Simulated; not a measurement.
# CsHgBr3, r2SCANh: a self-consistent calculation at fixed positions

Program: an electronic-structure code (development build), plane waves with its own PAW datasets. The cell matches entry 1010118 of the Crystallography Open Database, at 1.026 times its volume per atom.

## Input

Lengths are in Å, energies in eV and positions fractional. Keys for the starting density, mixing and convergence are left out.

```yaml
crystal:
  lattice:
    - [5.819614, 0.0, 0.0]
    - [0.0, 5.819614, 0.0]
    - [0.0, 0.0, 5.819614]
  atoms:
    - { symbol: Cs, position: [0.0, 0.0, 0.0] }
    - { symbol: Hg, position: [0.5, 0.5, 0.5] }
    - { symbol: Br, position: [0.0, 0.5, 0.5] }
    - { symbol: Br, position: [0.5, 0.0, 0.5] }
    - { symbol: Br, position: [0.5, 0.5, 0.0] }
kpoints:
  mp_grid: { grid: [2, 2, 2], shift: [0, 0, 0] }
magnetization:
  spin_polarized: false
scf:
  occupations: { method: fermi_dirac }
hamiltonian:
  pseudopotentials: { kind: paw }
  xc: r2scanh
basis:
  ecutwfc: 500
```

## Result

The hybrid ran on the mesh above. Its free energy and density were then corrected to a 3×3×3 mesh, by adding the change that an r2SCAN run showed between the two meshes.

- Free energy: -27896.2938 eV per cell, -5579.2588 eV per atom (its zero depends on the PAW datasets)
- Valence electrons: 50
- k-points at the start of the run: 4
- Spin: not polarised

Electrons near each atom are the smooth valence density's integral over a sphere (radii in Å: Cs 1.40, Hg 1.40, Br 1.40). The spheres may overlap, only waves up to 11 Å⁻¹ are summed, and the values aren't ionic charges.

| Atom | Electrons |
|---|---|
| Cs 1 | 6.66 |
| Hg 2 | 18.31 |
| Br 3 | 6.03 |
| Br 4 | 6.03 |
| Br 5 | 6.03 |

Long-wave Fourier components of the smooth valence density, as its integral over the cell times exp(-iG·r), in electrons:

| h k l | d, Å | Re | Im |
|---|---|---|---|
| 0 0 1 | 5.820 | -16.5 | 0.00 |
| 0 1 0 | 5.820 | -16.5 | 0.00 |
| 1 0 0 | 5.820 | -16.5 | 0.00 |
| 0 1 1 | 4.115 | 15.5 | 0.00 |
| 0 1 -1 | 4.115 | 15.5 | 0.00 |
| 1 0 1 | 4.115 | 15.5 | 0.00 |
| 1 0 -1 | 4.115 | 15.5 | 0.00 |
| 1 1 0 | 4.115 | 15.5 | 0.00 |
| 1 -1 0 | 4.115 | 15.5 | 0.00 |
| 1 1 1 | 3.360 | 0.49 | 0.00 |
| 1 1 -1 | 3.360 | 0.49 | 0.00 |
| 1 -1 1 | 3.360 | 0.49 | 0.00 |
| 1 -1 -1 | 3.360 | 0.49 | 0.00 |
| 0 0 2 | 2.910 | 23.0 | 0.00 |

This state isn't known to be the ground state.
